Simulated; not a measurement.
# K2YCu3O7, a composed functional: a self-consistent calculation at fixed positions

Program: an electronic-structure code (development build), plane waves with its own PAW datasets. The cell is a known structure type with other elements put in, at an estimated volume. It was generated, and needn't be a real material.

## Input

Lengths are in Å, energies in eV and positions fractional. Keys for the starting density, mixing and convergence are left out.

```yaml
crystal:
  lattice:
    - [3.77324154, 0.0, 0.0]
    - [0.0, 3.83962218, 0.0]
    - [0.0, 0.0, 11.51481163]
  atoms:
    - { symbol: K, position: [0.5, 0.5, 0.1827] }
    - { symbol: K, position: [0.5, 0.5, 0.8173] }
    - { symbol: "Y", position: [0.5, 0.5, 0.5] }
    - { symbol: Cu, position: [0.0, 0.0, 0.0] }
    - { symbol: Cu, position: [0.0, 0.0, 0.3545] }
    - { symbol: Cu, position: [0.0, 0.0, 0.6455] }
    - { symbol: O, position: [0.0, 0.0, 0.1588] }
    - { symbol: O, position: [0.0, 0.0, 0.8412] }
    - { symbol: O, position: [0.5, 0.0, 0.3775] }
    - { symbol: O, position: [0.5, 0.0, 0.6225] }
    - { symbol: O, position: [0.0, 0.5, 0.377] }
    - { symbol: O, position: [0.0, 0.5, 0.623] }
    - { symbol: O, position: [0.0, 0.5, 0.0] }
kpoints:
  mp_grid: { grid: [5, 5, 2], shift: [0.0, 0.5, 0.5] }
magnetization:
  spin_polarized: false
scf:
  occupations: { method: gaussian, width: 0.0394 }
  lower_state_search: "off"
hamiltonian:
  pseudopotentials: { kind: paw }
  xc: { exchange: { rpbe: 0.47, b88: 0.53 }, correlation: vwn5 }
basis:
  ecutwfc: 420
```

## Result

- Free energy: -31059.0057 eV per cell, -2389.1543 eV per atom (its zero depends on the PAW datasets)
- Energy extrapolated to zero smearing: -31058.9998 eV per cell
- Valence electrons: 128
- k-points at the start of the run: 9
- Spin: not polarised

Electrons near each atom are the smooth valence density's integral over a sphere (radii in Å: K 1.40, Y 1.40, Cu 1.40, O 0.95). The spheres may overlap, only waves up to 11 Å⁻¹ are summed, and the values aren't ionic charges.

| Atom | Electrons |
|---|---|
| K 1 | 7.89 |
| K 2 | 7.89 |
| Y 3 | 9.02 |
| Cu 4 | 19.39 |
| Cu 5 | 19.17 |
| Cu 6 | 19.17 |
| O 7 | 5.56 |
| O 8 | 5.56 |
| O 9 | 5.73 |
| O 10 | 5.73 |
| O 11 | 5.73 |
| O 12 | 5.73 |
| O 13 | 5.55 |

Long-wave Fourier components of the smooth valence density, as its integral over the cell times exp(-iG·r), in electrons:

| h k l | d, Å | Re | Im |
|---|---|---|---|
| 0 0 1 | 11.515 | -12.0 | 0.00 |
| 0 0 2 | 5.757 | 8.71 | 0.00 |
| 0 1 0 | 3.840 | 33.4 | 0.00 |
| 0 0 3 | 3.838 | 35.2 | 0.00 |
| 1 0 0 | 3.773 | 43.5 | 0.00 |
| 0 1 1 | 3.643 | -1.51 | 0.00 |
| 0 1 -1 | 3.643 | -1.51 | 0.00 |
| 1 0 1 | 3.586 | 8.43 | 0.00 |
| 1 0 -1 | 3.586 | 8.43 | 0.00 |
| 0 1 2 | 3.194 | 0.19 | 0.00 |
| 0 1 -2 | 3.194 | 0.19 | 0.00 |
| 1 0 2 | 3.156 | 9.41 | 0.00 |
| 1 0 -2 | 3.156 | 9.41 | 0.00 |
| 0 0 4 | 2.879 | -25.7 | 0.00 |

This state isn't known to be the ground state.
